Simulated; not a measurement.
# Zr2Ge2, r2SCAN with spin-orbit coupling: a self-consistent calculation at fixed positions

Program: an electronic-structure code (development build), plane waves with its own PAW datasets. The cell is a known structure type with other elements put in, at an estimated volume. It was generated, and needn't be a real material.

## Input

Lengths are in Å, energies in eV and positions fractional. Keys for the starting density, mixing and convergence are left out.

```yaml
crystal:
  lattice:
    - [1.739666, 3.013189, 0.0]
    - [-1.739666, 3.013189, 0.0]
    - [0.0, 0.0, 5.798887]
  atoms:
    - { symbol: Zr, position: [0.0, 0.0, 0.0] }
    - { symbol: Zr, position: [0.0, 0.0, 0.5] }
    - { symbol: Ge, position: [0.33333, 0.33334, 0.25] }
    - { symbol: Ge, position: [0.66666, 0.66667, 0.75] }
kpoints:
  mp_grid: { grid: [6, 6, 3], shift: [0.0, 0.0, 0.0] }
magnetization:
  noncollinear: true
  spin_orbit: true
scf:
  occupations: { method: fermi_dirac }
hamiltonian:
  pseudopotentials: { kind: paw_fr }
  xc: r2scan
basis:
  ecutwfc: 500
```

## Result

- Free energy: -16978.1704 eV per cell, -4244.5426 eV per atom (its zero depends on the PAW datasets)
- Energy extrapolated to zero smearing: -16978.1327 eV per cell
- Valence electrons: 52
- k-points at the start of the run: 14
- Spin: spinor wavefunctions, with every site's spin moment under 0.01 μB

Electrons near each atom are the smooth valence density's integral over a sphere (radii in Å: Zr 1.40, Ge 1.40). The spheres may overlap, only waves up to 11 Å⁻¹ are summed, and the values aren't ionic charges.

| Atom | Electrons |
|---|---|
| Zr 1 | 10.83 |
| Zr 2 | 10.83 |
| Ge 3 | 13.91 |
| Ge 4 | 13.91 |

Long-wave Fourier components of the smooth valence density, as its integral over the cell times exp(-iG·r), in electrons:

| h k l | d, Å | Re | Im |
|---|---|---|---|
| 1 1 0 | 3.013 | 2.34 | 0.00 |
| 0 1 0 | 3.013 | 2.34 | 0.00 |
| 1 0 0 | 3.013 | 2.34 | 0.00 |
| 0 0 2 | 2.899 | -7.82 | 0.00 |
| 1 1 1 | 2.674 | 15.8 | 0.00 |
| 1 1 -1 | 2.674 | -15.8 | 0.00 |
| 0 1 1 | 2.674 | -15.8 | 0.00 |
| 0 1 -1 | 2.674 | 15.8 | 0.00 |
| 1 0 1 | 2.674 | -15.8 | 0.00 |
| 1 0 -1 | 2.674 | 15.8 | 0.00 |
| 0 1 2 | 2.089 | 14.3 | 0.00 |
| 0 1 -2 | 2.089 | 14.3 | 0.00 |
| 1 0 2 | 2.089 | 14.3 | 0.00 |
| 1 0 -2 | 2.089 | 14.3 | 0.00 |

This state isn't known to be the ground state.
